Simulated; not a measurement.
# Pr2Mg6Al2, a composed functional: a self-consistent calculation at fixed positions

Program: an electronic-structure code (development build), plane waves with its own PAW datasets. The cell is a known structure type with other elements put in, at an estimated volume. It was generated, and needn't be a real material.

## Input

Lengths are in Å, energies in eV and positions fractional. Keys for the starting density, mixing and convergence are left out.

```yaml
crystal:
  lattice:
    - [3.003339, 1.733982, 4.882593]
    - [-3.003339, 1.733982, 4.882593]
    - [0.0, -3.467952, 4.882593]
  atoms:
    - { symbol: Pr, position: [0.25, 0.25, 0.25] }
    - { symbol: Pr, position: [0.75, 0.75, 0.75] }
    - { symbol: Mg, position: [0.7887, 0.7113, 0.25] }
    - { symbol: Mg, position: [0.25, 0.7887, 0.7113] }
    - { symbol: Mg, position: [0.7113, 0.25, 0.7887] }
    - { symbol: Mg, position: [0.2113, 0.2887, 0.75] }
    - { symbol: Mg, position: [0.75, 0.2113, 0.2887] }
    - { symbol: Mg, position: [0.2887, 0.75, 0.2113] }
    - { symbol: Al, position: [0.0, 0.0, 0.0] }
    - { symbol: Al, position: [0.5, 0.5, 0.5] }
kpoints:
  mp_grid: { grid: [4, 4, 4], shift: [0.0, 0.0, 0.0] }
magnetization:
  spin_polarized: false
scf:
  occupations: { method: fermi_dirac, width: 0.0631 }
  lower_state_search: "off"
hamiltonian:
  pseudopotentials: { kind: paw }
  xc: { exchange: { slater: 0.47, rpbe: 0.53 }, correlation: vwn5 }
basis:
  ecutwfc: 420
```

## Result

- Free energy: -26360.0062 eV per cell, -2636.0006 eV per atom (its zero depends on the PAW datasets)
- Energy extrapolated to zero smearing: -26359.8109 eV per cell
- Valence electrons: 92
- k-points at the start of the run: 13
- Spin: not polarised

Electrons near each atom are the smooth valence density's integral over a sphere (radii in Å: Pr 1.40, Mg 1.40, Al 1.40). The spheres may overlap, only waves up to 11 Å⁻¹ are summed, and the values aren't ionic charges.

| Atom | Electrons |
|---|---|
| Pr 1 | 10.74 |
| Pr 2 | 10.74 |
| Mg 3 | 9.79 |
| Mg 4 | 9.79 |
| Mg 5 | 9.79 |
| Mg 6 | 9.79 |
| Mg 7 | 9.79 |
| Mg 8 | 9.79 |
| Al 9 | 3.21 |
| Al 10 | 3.21 |

Long-wave Fourier components of the smooth valence density, as its integral over the cell times exp(-iG·r), in electrons:

| h k l | d, Å | Re | Im |
|---|---|---|---|
| 1 0 1 | 4.241 | 1.75 | 0.00 |
| 0 1 1 | 4.241 | 1.75 | 0.00 |
| 1 1 0 | 4.241 | 1.75 | 0.00 |
| 0 1 -1 | 3.003 | -2.73 | 0.00 |
| 1 0 -1 | 3.003 | -2.73 | 0.00 |
| 1 -1 0 | 3.003 | -2.73 | 0.00 |
| 1 1 2 | 2.994 | -1.11 | 0.00 |
| 1 2 1 | 2.994 | -1.11 | 0.00 |
| 2 1 1 | 2.994 | -1.11 | 0.00 |
| 0 1 2 | 2.558 | 12.5 | 0.00 |
| 0 2 1 | 2.558 | -12.5 | 0.00 |
| 1 0 2 | 2.558 | -12.5 | 0.00 |
| 2 0 1 | 2.558 | 12.5 | 0.00 |
| 1 2 0 | 2.558 | 12.5 | 0.00 |

This state isn't known to be the ground state.
